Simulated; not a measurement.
# Hg3Sr3O6, a composed functional: a self-consistent calculation at fixed positions

Program: an electronic-structure code (development build), plane waves with its own PAW datasets. The cell is strained, with displaced atoms. It was generated, and needn't be a real material.

## Input

Lengths are in Å, energies in eV and positions fractional. Keys for the starting density, mixing and convergence are left out.

```yaml
crystal:
  lattice:
    - [3.757472, 0.007834, -0.009948]
    - [-1.871952, 3.247793, 0.00101]
    - [-0.049286, -0.022679, 18.52434]
  atoms:
    - { symbol: Hg, position: [0.388636, 0.006233, 0.668266] }
    - { symbol: Hg, position: [0.001812, 0.375592, 0.335219] }
    - { symbol: Hg, position: [0.617628, 0.617276, 0.00416] }
    - { symbol: Sr, position: [0.36227, 0.006371, 0.168076] }
    - { symbol: Sr, position: [0.051506, 0.413434, 0.832689] }
    - { symbol: Sr, position: [0.647383, 0.621396, 0.503605] }
    - { symbol: O, position: [0.609476, 0.602115, 0.114542] }
    - { symbol: O, position: [0.381038, 0.043851, 0.765974] }
    - { symbol: O, position: [0.000155, 0.368529, 0.433586] }
    - { symbol: O, position: [0.600935, 0.610366, 0.903727] }
    - { symbol: O, position: [0.000476, 0.366235, 0.226432] }
    - { symbol: O, position: [0.347427, 0.98657, 0.561702] }
kpoints:
  mp_grid: { grid: [6, 6, 1], shift: [0.5, 0.0, 0.0] }
magnetization:
  spin_polarized: false
scf:
  occupations: { method: fermi_dirac }
  lower_state_search: "off"
hamiltonian:
  pseudopotentials: { kind: paw }
  xc: { exchange: rpw86, correlation: pbe }
basis:
  ecutwfc: 420
```

## Result

- Free energy: -55871.9881 eV per cell, -4655.9990 eV per atom (its zero depends on the PAW datasets)
- Energy extrapolated to zero smearing: -55871.9879 eV per cell
- Valence electrons: 126
- k-points at the start of the run: 18
- Spin: not polarised

Electrons near each atom are the smooth valence density's integral over a sphere (radii in Å: Hg 1.40, Sr 1.40, O 0.95). The spheres may overlap, only waves up to 11 Å⁻¹ are summed, and the values aren't ionic charges.

| Atom | Electrons |
|---|---|
| Hg 1 | 19.08 |
| Hg 2 | 19.02 |
| Hg 3 | 18.91 |
| Sr 4 | 8.32 |
| Sr 5 | 8.19 |
| Sr 6 | 8.20 |
| O 7 | 5.66 |
| O 8 | 5.78 |
| O 9 | 5.77 |
| O 10 | 5.75 |
| O 11 | 5.67 |
| O 12 | 5.69 |

Long-wave Fourier components of the smooth valence density, as the integral over the cell of the density times exp(-iG·r), in electrons:

| h k l | d, Å | Re | Im |
|---|---|---|---|
| 0 0 1 | 18.524 | -0.25 | -0.84 |
| 0 0 2 | 9.262 | -0.58 | -1.61 |
| 0 0 3 | 6.175 | 15.7 | -1.51 |
| 0 0 4 | 4.631 | -0.13 | 1.59 |
| 0 0 5 | 3.705 | 0.98 | 3.36 |
| 1 0 0 | 3.259 | -12.5 | -2.51 |
| 0 1 0 | 3.252 | -13.5 | -2.31 |
| 1 -1 0 | 3.248 | -9.68 | -1.07 |
| 1 0 -1 | 3.213 | -25.4 | 37.7 |
| 1 0 1 | 3.207 | -4.59 | -9.51 |
| 0 1 -1 | 3.204 | -5.80 | -6.90 |
| 0 1 1 | 3.201 | -23.4 | 38.1 |
| 1 -1 -1 | 3.201 | 7.94 | 1.14 |
| 1 -1 1 | 3.197 | 45.5 | 0.17 |

This state isn't known to be the ground state.
